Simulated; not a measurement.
# S4F8Mg2, a composed functional: a self-consistent calculation at fixed positions

Program: an electronic-structure code (development build), plane waves with its own PAW datasets. The cell is a known structure type with other elements put in, at an estimated volume. It was generated, and needn't be a real material.

## Input

Lengths are in Å, energies in eV and positions fractional. Keys for the starting density, mixing and convergence are left out.

```yaml
crystal:
  lattice:
    - [0.0, 4.729966, 4.729966]
    - [4.729966, 0.0, 4.729966]
    - [4.729966, 4.729966, 0.0]
  atoms:
    - { symbol: S, position: [0.625, 0.625, 0.625] }
    - { symbol: S, position: [0.125, 0.625, 0.625] }
    - { symbol: S, position: [0.625, 0.625, 0.125] }
    - { symbol: S, position: [0.625, 0.125, 0.625] }
    - { symbol: F, position: [0.38, 0.38, 0.38] }
    - { symbol: F, position: [0.39, 0.87, 0.87] }
    - { symbol: F, position: [0.38, 0.38, 0.86] }
    - { symbol: F, position: [0.87, 0.39, 0.87] }
    - { symbol: F, position: [0.86, 0.38, 0.38] }
    - { symbol: F, position: [0.87, 0.87, 0.87] }
    - { symbol: F, position: [0.38, 0.86, 0.38] }
    - { symbol: F, position: [0.87, 0.87, 0.39] }
    - { symbol: Mg, position: [0.0, 0.0, 0.0] }
    - { symbol: Mg, position: [0.25, 0.25, 0.25] }
kpoints:
  mp_grid: { grid: [4, 4, 4], shift: [0.0, 0.0, 0.0] }
magnetization:
  spin_polarized: false
scf:
  occupations: { method: fermi_dirac }
  lower_state_search: "off"
hamiltonian:
  pseudopotentials: { kind: paw }
  xc: { exchange: rpw86, correlation: pbe }
basis:
  ecutwfc: 420
```

## Result

- Free energy: -14042.2582 eV per cell, -1003.0184 eV per atom (its zero depends on the PAW datasets)
- Energy extrapolated to zero smearing: -14042.0539 eV per cell
- Valence electrons: 100
- k-points at the start of the run: 8
- Spin: not polarised

Electrons near each atom are the smooth valence density's integral over a sphere (radii in Å: S 1.32, F 0.96, Mg 1.40). The spheres may overlap, only waves up to 11 Å⁻¹ are summed, and the values aren't ionic charges.

| Atom | Electrons |
|---|---|
| S 1 | 4.76 |
| S 2 | 4.76 |
| S 3 | 4.76 |
| S 4 | 4.76 |
| F 5 | 6.62 |
| F 6 | 6.62 |
| F 7 | 6.62 |
| F 8 | 6.62 |
| F 9 | 6.62 |
| F 10 | 6.62 |
| F 11 | 6.62 |
| F 12 | 6.62 |
| Mg 13 | 8.90 |
| Mg 14 | 8.90 |

Long-wave Fourier components of the smooth valence density, as its integral over the cell times exp(-iG·r), in electrons:

| h k l | d, Å | Re | Im |
|---|---|---|---|
| 0 0 1 | 5.462 | 0.35 | -0.35 |
| 0 1 0 | 5.462 | 0.35 | -0.35 |
| 1 0 0 | 5.462 | 0.35 | -0.35 |
| 1 1 1 | 5.462 | 0.35 | 0.35 |
| 1 2 1 | 3.345 | 14.7 | 0.00 |
| 2 1 1 | 3.345 | 14.7 | 0.00 |
| 0 1 -1 | 3.345 | 14.7 | 0.00 |
| 1 0 -1 | 3.345 | 14.7 | 0.00 |
| 1 1 2 | 3.345 | 14.7 | 0.00 |
| 1 -1 0 | 3.345 | 14.7 | 0.00 |
| 0 1 2 | 2.852 | 9.66 | 9.66 |
| 0 2 1 | 2.852 | 9.66 | 9.66 |
| 1 0 2 | 2.852 | 9.66 | 9.66 |
| 1 1 -1 | 2.852 | 9.66 | -9.66 |

This state isn't known to be the ground state.
